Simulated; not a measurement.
# Ge2Mn6C2, PBE: a self-consistent calculation at fixed positions

Program: an electronic-structure code (development build), plane waves with its own PAW datasets. The cell matches entry 1534293 of the Crystallography Open Database, at 1.047 times its volume per atom.

## Input

Lengths are in Å, energies in eV and positions fractional. Keys for the starting density, mixing and convergence are left out.

```yaml
crystal:
  lattice:
    - [0.0, 5.462499, 0.0]
    - [5.462499, 0.0, 0.0]
    - [2.731249, 2.731249, -4.095859]
  atoms:
    - { symbol: Ge, position: [0.75, 0.25, 0.5] }
    - { symbol: Ge, position: [0.25, 0.75, 0.5] }
    - { symbol: Mn, position: [0.7, 0.2, 0.0] }
    - { symbol: Mn, position: [0.2, 0.3, 0.0] }
    - { symbol: Mn, position: [0.3, 0.8, 0.0] }
    - { symbol: Mn, position: [0.8, 0.7, 0.0] }
    - { symbol: C, position: [0.0, 0.0, 0.0] }
    - { symbol: C, position: [0.5, 0.5, 0.0] }
    - { symbol: Mn, position: [0.25, 0.25, 0.5] }
    - { symbol: Mn, position: [0.75, 0.75, 0.5] }
kpoints:
  mp_grid: { grid: [4, 4, 5], shift: [0.0, 0.0, 0.0] }
magnetization:
  spin_polarized: false
scf:
  occupations: { method: fermi_dirac }
  lower_state_search: "off"
hamiltonian:
  pseudopotentials: { kind: paw }
  xc: pbe
basis:
  ecutwfc: 420
```

## Result

- Free energy: -32484.1092 eV per cell, -3248.4109 eV per atom (its zero depends on the PAW datasets)
- Energy extrapolated to zero smearing: -32483.8053 eV per cell
- Valence electrons: 126
- k-points at the start of the run: 27
- Spin: not polarised

Electrons near each atom are the smooth valence density's integral over a sphere (radii in Å: Ge 1.40, Mn 1.40, C 1.06). The spheres may overlap, only waves up to 11 Å⁻¹ are summed, and the values aren't ionic charges.

| Atom | Electrons |
|---|---|
| Ge 1 | 13.05 |
| Ge 2 | 13.05 |
| Mn 3 | 14.99 |
| Mn 4 | 14.99 |
| Mn 5 | 14.99 |
| Mn 6 | 14.99 |
| C 7 | 4.12 |
| C 8 | 4.12 |
| Mn 9 | 14.74 |
| Mn 10 | 14.74 |

Long-wave Fourier components of the smooth valence density, as its integral over the cell times exp(-iG·r), in electrons:

| h k l | d, Å | Re | Im |
|---|---|---|---|
| 0 0 1 | 4.096 | 7.88 | 0.00 |
| 1 1 1 | 3.863 | 3.07 | 0.00 |
| 1 -1 0 | 3.863 | 3.07 | 0.00 |
| 1 1 0 | 2.810 | -0.86 | 0.00 |
| 1 1 2 | 2.810 | -0.86 | 0.00 |
| 1 -1 1 | 2.810 | -0.86 | 0.00 |
| 1 -1 -1 | 2.810 | -0.86 | 0.00 |
| 0 2 1 | 2.731 | 10.3 | 0.00 |
| 2 0 1 | 2.731 | 10.3 | 0.00 |
| 1 2 1 | 2.341 | 19.4 | 0.00 |
| 1 2 2 | 2.341 | 19.4 | 0.00 |
| 1 -2 0 | 2.341 | -19.4 | 0.00 |
| 1 -2 -1 | 2.341 | -19.4 | 0.00 |
| 2 1 1 | 2.341 | -19.4 | 0.00 |

This state isn't known to be the ground state.
